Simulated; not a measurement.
# Be2Nb2Se8Ag4, PBE: a self-consistent calculation at fixed positions

Program: an electronic-structure code (development build), plane waves with its own PAW datasets. The cell is a known structure type with other elements put in, at an estimated volume. It was generated, and needn't be a real material.

## Input

Lengths are in Å, energies in eV and positions fractional. Keys for the starting density, mixing and convergence are left out.

```yaml
crystal:
  lattice:
    - [-7.290902, 0.0, 0.0]
    - [0.0, 0.0, 5.362245]
    - [0.0, 8.95858, 2.681123]
  atoms:
    - { symbol: Be, position: [0.75, 0.4585, 0.362] }
    - { symbol: Be, position: [0.25, 0.8205, 0.638] }
    - { symbol: Nb, position: [0.75, 0.9982, 0.77926] }
    - { symbol: Nb, position: [0.25, 0.77746, 0.22074] }
    - { symbol: Se, position: [0.75, 0.64814, 0.99196] }
    - { symbol: Se, position: [0.25, 0.6401, 0.00804] }
    - { symbol: Ag, position: [0.75, 0.47267, 0.78263] }
    - { symbol: Ag, position: [0.25, 0.2553, 0.21737] }
    - { symbol: Se, position: [0.00575, 0.24472, 0.782] }
    - { symbol: Se, position: [0.99425, 0.02672, 0.218] }
    - { symbol: Se, position: [0.49425, 0.24472, 0.782] }
    - { symbol: Se, position: [0.50575, 0.02672, 0.218] }
    - { symbol: Ag, position: [0.0, 0.91155, 0.0] }
    - { symbol: Ag, position: [0.5, 0.91155, 0.0] }
    - { symbol: Se, position: [0.75, 0.85879, 0.57522] }
    - { symbol: Se, position: [0.25, 0.43401, 0.42478] }
kpoints:
  mp_grid: { grid: [3, 4, 2], shift: [0.5, 0.5, 0.5] }
magnetization:
  spin_polarized: false
scf:
  occupations: { method: gaussian, width: 0.0414 }
  lower_state_search: "off"
hamiltonian:
  pseudopotentials: { kind: paw }
  xc: pbe
basis:
  ecutwfc: 420
```

## Result

- Free energy: -83392.8735 eV per cell, -5212.0546 eV per atom (its zero depends on the PAW datasets)
- Energy extrapolated to zero smearing: -83392.8672 eV per cell
- Valence electrons: 234
- k-points at the start of the run: 8
- Spin: not polarised

Electrons near each atom are the smooth valence density's integral over a sphere (radii in Å: Be 1.31, Nb 1.40, Se 1.40, Ag 1.40). The spheres may overlap, only waves up to 11 Å⁻¹ are summed, and the values aren't ionic charges.

| Atom | Electrons |
|---|---|
| Be 1 | 0.94 |
| Be 2 | 0.94 |
| Nb 3 | 12.29 |
| Nb 4 | 12.29 |
| Se 5 | 15.69 |
| Se 6 | 15.68 |
| Ag 7 | 18.90 |
| Ag 8 | 18.90 |
| Se 9 | 15.65 |
| Se 10 | 15.65 |
| Se 11 | 15.65 |
| Se 12 | 15.65 |
| Ag 13 | 18.88 |
| Ag 14 | 18.88 |
| Se 15 | 15.30 |
| Se 16 | 15.30 |

Long-wave Fourier components of the smooth valence density, as its integral over the cell times exp(-iG·r), in electrons:

| h k l | d, Å | Re | Im |
|---|---|---|---|
| 0 0 1 | 8.959 | 61.0 | 0.00 |
| 1 0 1 | 5.655 | -63.9 | 0.00 |
| 1 0 -1 | 5.655 | 63.9 | 0.00 |
| 0 1 0 | 5.137 | 29.6 | 3.57 |
| 0 1 1 | 5.137 | 29.6 | 3.57 |
| 0 0 2 | 4.479 | -22.2 | 0.00 |
| 1 1 0 | 4.199 | -19.1 | 13.4 |
| 1 1 1 | 4.199 | 19.1 | -13.4 |
| 1 -1 0 | 4.199 | 19.1 | 13.4 |
| 1 -1 -1 | 4.199 | -19.1 | -13.4 |
| 0 1 2 | 3.990 | 7.37 | 43.7 |
| 0 1 -1 | 3.990 | 7.36 | 43.7 |
| 1 0 2 | 3.817 | -0.81 | 0.00 |
| 1 0 -2 | 3.817 | 0.81 | 0.00 |

This state isn't known to be the ground state.
